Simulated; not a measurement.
# Ag2Y2Sn4, PBE0: a self-consistent calculation at fixed positions

Program: an electronic-structure code (development build), plane waves with its own PAW datasets. The cell is a known structure type with other elements put in, at an estimated volume. It was generated, and needn't be a real material.

## Input

Lengths are in Å, energies in eV and positions fractional. Keys for the starting density, mixing and convergence are left out.

```yaml
crystal:
  lattice:
    - [4.509654, 0.0, 0.0]
    - [2.254827, -5.444775, 0.0]
    - [0.0, 0.0, -7.628956]
  atoms:
    - { symbol: Ag, position: [0.78756, 0.42488, 0.75] }
    - { symbol: Ag, position: [0.21244, 0.57512, 0.25] }
    - { symbol: "Y", position: [0.06858, 0.86284, 0.75] }
    - { symbol: "Y", position: [0.93142, 0.13716, 0.25] }
    - { symbol: Sn, position: [0.35706, 0.28588, 0.95022] }
    - { symbol: Sn, position: [0.64294, 0.71412, 0.45022] }
    - { symbol: Sn, position: [0.64294, 0.71412, 0.04978] }
    - { symbol: Sn, position: [0.35706, 0.28588, 0.54978] }
kpoints:
  mp_grid: { grid: [3, 2, 2], shift: [0, 0, 0] }
magnetization:
  spin_polarized: false
scf:
  occupations: { method: fermi_dirac, width: 0.0901 }
hamiltonian:
  pseudopotentials: { kind: paw }
  xc: pbe0
basis:
  ecutwfc: 420
```

## Result

The hybrid ran on the mesh above. Its free energy and density were then corrected to a 4×4×3 mesh, by adding the change that a PBE run showed between the two meshes.

- Free energy: -47000.5937 eV per cell, -5875.0742 eV per atom (its zero depends on the PAW datasets)
- Valence electrons: 116
- k-points at the start of the run: 8
- Spin: not polarised

Electrons near each atom are the smooth valence density's integral over a sphere (radii in Å: Ag 1.40, Y 1.40, Sn 1.40). The spheres may overlap, only waves up to 11 Å⁻¹ are summed, and the values aren't ionic charges.

| Atom | Electrons |
|---|---|
| Ag 1 | 18.30 |
| Ag 2 | 18.30 |
| Y 3 | 8.75 |
| Y 4 | 8.75 |
| Sn 5 | 12.31 |
| Sn 6 | 12.31 |
| Sn 7 | 12.31 |
| Sn 8 | 12.31 |

Long-wave Fourier components of the smooth valence density, as its integral over the cell times exp(-iG·r), in electrons:

| h k l | d, Å | Re | Im |
|---|---|---|---|
| 0 1 0 | 5.445 | -29.0 | 0.00 |
| 0 1 1 | 4.432 | 15.6 | 0.00 |
| 0 1 -1 | 4.432 | -15.6 | 0.00 |
| 1 0 0 | 4.167 | -5.65 | 0.00 |
| 1 1 0 | 4.167 | -5.68 | 0.00 |
| 0 0 2 | 3.814 | -10.6 | 0.00 |
| 1 0 1 | 3.657 | -13.5 | 0.00 |
| 1 0 -1 | 3.657 | 13.5 | 0.00 |
| 1 1 1 | 3.657 | 13.5 | 0.00 |
| 1 1 -1 | 3.657 | -13.5 | 0.00 |
| 0 1 2 | 3.124 | 10.1 | 0.00 |
| 0 1 -2 | 3.124 | 10.1 | 0.00 |
| 1 2 0 | 2.828 | 14.8 | 0.00 |
| 1 -1 0 | 2.828 | 14.8 | 0.00 |

This state isn't known to be the ground state.
